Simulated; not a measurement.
# H4S2, PBE: a self-consistent calculation at fixed positions

Program: an electronic-structure code (development build), plane waves with its own PAW datasets. The cell is strained, with displaced atoms. It was generated, and needn't be a real material.

## Input

Lengths are in Å, energies in eV and positions fractional. Keys for the starting density, mixing and convergence are left out.

```yaml
crystal:
  lattice:
    - [-2.957219, 5.955036, 2.978817]
    - [2.989121, 0.014817, 2.981086]
    - [2.966613, 2.963552, 0.037326]
  atoms:
    - { symbol: H, position: [0.140386, 0.365745, 0.242942] }
    - { symbol: H, position: [0.617173, 0.871442, 0.255036] }
    - { symbol: H, position: [0.365609, 0.122236, 0.757074] }
    - { symbol: H, position: [0.87205, 0.624358, 0.731537] }
    - { symbol: S, position: [0.001041, 0.999755, 0.984736] }
    - { symbol: S, position: [0.500826, 0.502394, 0.998472] }
kpoints:
  mp_grid: { grid: [3, 5, 5], shift: [0.0, 0.0, 0.5] }
magnetization:
  spin_polarized: false
scf:
  occupations: { method: fermi_dirac, width: 0.0974 }
  lower_state_search: "off"
hamiltonian:
  pseudopotentials: { kind: paw }
  xc: pbe
basis:
  ecutwfc: 420
```

## Result

- Free energy: -1857.9956 eV per cell, -309.6659 eV per atom (its zero depends on the PAW datasets)
- Energy extrapolated to zero smearing: -1857.9691 eV per cell
- Valence electrons: 16
- k-points at the start of the run: 38
- Spin: not polarised

Electrons near each atom are the smooth valence density's integral over a sphere (radii in Å: H 0.66, S 1.32). The spheres may overlap, only waves up to 11 Å⁻¹ are summed, and the values aren't ionic charges.

| Atom | Electrons |
|---|---|
| H 1 | 0.37 |
| H 2 | 0.37 |
| H 3 | 0.37 |
| H 4 | 0.37 |
| S 5 | 4.77 |
| S 6 | 4.77 |

Long-wave Fourier components of the smooth valence density, as the integral over the cell of the density times exp(-iG·r), in electrons:

| h k l | d, Å | Re | Im |
|---|---|---|---|
| 1 0 0 | 6.853 | -0.06 | -0.12 |
| 0 1 1 | 3.595 | 0.00 | 0.22 |
| 0 1 0 | 3.575 | 0.02 | 0.04 |
| 1 0 1 | 3.559 | -0.09 | 0.25 |
| 1 1 1 | 3.451 | 6.21 | 0.25 |
| 1 -1 0 | 3.428 | 6.19 | 0.00 |
| 2 0 0 | 3.427 | 5.94 | -0.06 |
| 0 0 1 | 3.394 | 5.97 | 0.32 |
| 1 -1 -1 | 2.970 | 2.87 | -0.18 |
| 2 0 1 | 2.967 | 2.87 | 0.13 |
| 1 1 0 | 2.962 | 2.85 | -0.14 |
| 2 1 1 | 2.741 | 0.07 | 0.15 |
| 2 -1 0 | 2.727 | 0.08 | -0.20 |
| 1 0 -1 | 2.699 | -0.01 | -0.33 |

This state isn't known to be the ground state.
